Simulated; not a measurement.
# Cd2Tb, PBE: a self-consistent calculation at fixed positions

Program: an electronic-structure code (development build), plane waves with its own PAW datasets. The cell is a known structure type with other elements put in, at an estimated volume. It was generated, and needn't be a real material.

## Input

Lengths are in Å, energies in eV and positions fractional. Keys for the starting density, mixing and convergence are left out.

```yaml
crystal:
  lattice:
    - [4.883914, 0.0, 0.0]
    - [-2.441957, 4.229598, 0.0]
    - [0.0, 0.0, 3.502373]
  atoms:
    - { symbol: Cd, position: [0.3333, 0.6667, 0.4783] }
    - { symbol: Cd, position: [0.6667, 0.3333, 0.5217] }
    - { symbol: Tb, position: [0.0, 0.0, 0.0] }
kpoints:
  mp_grid: { grid: [4, 4, 5], shift: [0.0, 0.0, 0.0] }
magnetization:
  spin_polarized: false
scf:
  occupations: { method: fermi_dirac, width: 0.0297 }
  lower_state_search: "off"
hamiltonian:
  pseudopotentials: { kind: paw }
  xc: pbe
basis:
  ecutwfc: 420
```

## Result

- Free energy: -26448.1512 eV per cell, -8816.0504 eV per atom (its zero depends on the PAW datasets)
- Energy extrapolated to zero smearing: -26448.0906 eV per cell
- Valence electrons: 59
- k-points at the start of the run: 27
- Spin: not polarised

Electrons near each atom are the smooth valence density's integral over a sphere (radii in Å: Cd 1.40, Tb 1.40). The spheres may overlap, only waves up to 11 Å⁻¹ are summed, and the values aren't ionic charges.

| Atom | Electrons |
|---|---|
| Cd 1 | 18.86 |
| Cd 2 | 18.86 |
| Tb 3 | 16.86 |

Long-wave Fourier components of the smooth valence density, as its integral over the cell times exp(-iG·r), in electrons:

| h k l | d, Å | Re | Im |
|---|---|---|---|
| 0 1 0 | 4.230 | -1.78 | 0.00 |
| 1 0 0 | 4.230 | -1.78 | 0.00 |
| 1 -1 0 | 4.230 | -1.80 | 0.00 |
| 0 0 1 | 3.502 | -16.4 | 0.00 |
| 0 1 1 | 2.698 | 25.9 | 0.00 |
| 0 1 -1 | 2.698 | 20.1 | 0.00 |
| 1 0 1 | 2.698 | 20.1 | 0.00 |
| 1 0 -1 | 2.698 | 25.9 | 0.00 |
| 1 -1 1 | 2.698 | 26.0 | 0.00 |
| 1 -1 -1 | 2.698 | 20.1 | 0.00 |
| 1 1 0 | 2.442 | 32.5 | 0.00 |
| 1 -2 0 | 2.442 | 32.5 | 0.00 |
| 2 -1 0 | 2.442 | 32.5 | 0.00 |
| 0 2 0 | 2.115 | -1.44 | 0.00 |

A later search on this cell and these settings reached a state 9.9 meV per atom lower, so the state above isn't the ground state.
